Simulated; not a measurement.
# Y2As2O8, r2SCAN: a self-consistent calculation at fixed positions

Program: an electronic-structure code (development build), plane waves with its own PAW datasets. The cell is a slab in vacuum. It was generated, and needn't be a real material.

## Input

Lengths are in Å, energies in eV and positions fractional. Keys for the starting density, mixing and convergence are left out.

```yaml
crystal:
  lattice:
    - [5.813413, 0.0, 0.0]
    - [-2.730838, -5.573739, 0.0]
    - [0.0, 0.0, 15.012791]
  atoms:
    - { symbol: "Y", position: [0.810528, 0.801347, 0.135776] }
    - { symbol: "Y", position: [0.803986, 0.316584, 0.305288] }
    - { symbol: As, position: [0.260947, 0.286723, 0.135659] }
    - { symbol: As, position: [0.336651, 0.835951, 0.307738] }
    - { symbol: O, position: [0.999647, 0.182092, 0.187985] }
    - { symbol: O, position: [0.041301, 0.728884, 0.249244] }
    - { symbol: O, position: [0.179377, 0.992779, 0.07746] }
    - { symbol: O, position: [0.67216, 0.996121, 0.033138] }
    - { symbol: O, position: [0.610067, 0.932213, 0.243442] }
    - { symbol: O, position: [0.40068, 0.581096, 0.088464] }
    - { symbol: O, position: [0.918931, 0.588597, 0.019073] }
    - { symbol: O, position: [0.574536, 0.408618, 0.202322] }
kpoints:
  mp_grid: { grid: [4, 3, 1], shift: [0.5, 0.5, 0.0] }
magnetization:
  spin_polarized: false
scf:
  occupations: { method: fermi_dirac, width: 0.1283 }
  lower_state_search: "off"
hamiltonian:
  pseudopotentials: { kind: paw }
  xc: r2scan
basis:
  ecutwfc: 500
```

## Result

- Free energy: -21988.3837 eV per cell, -1832.3653 eV per atom (its zero depends on the PAW datasets)
- Energy extrapolated to zero smearing: -21988.0035 eV per cell
- Valence electrons: 100
- k-points at the start of the run: 6
- Spin: not polarised

Electrons near each atom are the smooth valence density's integral over a sphere (radii in Å: Y 1.40, As 1.40, O 0.95). The spheres may overlap, only waves up to 11 Å⁻¹ are summed, and the values aren't ionic charges.

| Atom | Electrons |
|---|---|
| Y 1 | 9.06 |
| Y 2 | 8.72 |
| As 3 | 15.88 |
| As 4 | 14.93 |
| O 5 | 5.97 |
| O 6 | 5.72 |
| O 7 | 5.58 |
| O 8 | 5.23 |
| O 9 | 5.77 |
| O 10 | 5.62 |
| O 11 | 5.20 |
| O 12 | 5.66 |

Long-wave Fourier components of the smooth valence density, as its integral over the cell times exp(-iG·r), in electrons:

| h k l | d, Å | Re | Im |
|---|---|---|---|
| 0 0 1 | 15.013 | 34.6 | -73.3 |
| 0 0 2 | 7.506 | -24.4 | -29.3 |
| 0 1 0 | 5.574 | 6.66 | 5.06 |
| 0 1 1 | 5.225 | 1.92 | -7.19 |
| 0 1 -1 | 5.225 | -2.47 | 3.76 |
| 1 0 0 | 5.221 | -0.28 | -4.68 |
| 1 -1 0 | 5.087 | -0.41 | 1.04 |
| 0 0 3 | 5.004 | 0.47 | -0.50 |
| 1 0 1 | 4.931 | -1.35 | 1.27 |
| 1 0 -1 | 4.931 | 9.04 | -2.65 |
| 1 -1 1 | 4.818 | 21.5 | 3.87 |
| 1 -1 -1 | 4.818 | 19.1 | -0.59 |
| 0 1 2 | 4.475 | -11.7 | 2.53 |
| 0 1 -2 | 4.475 | 6.07 | -1.46 |

This state isn't known to be the ground state.
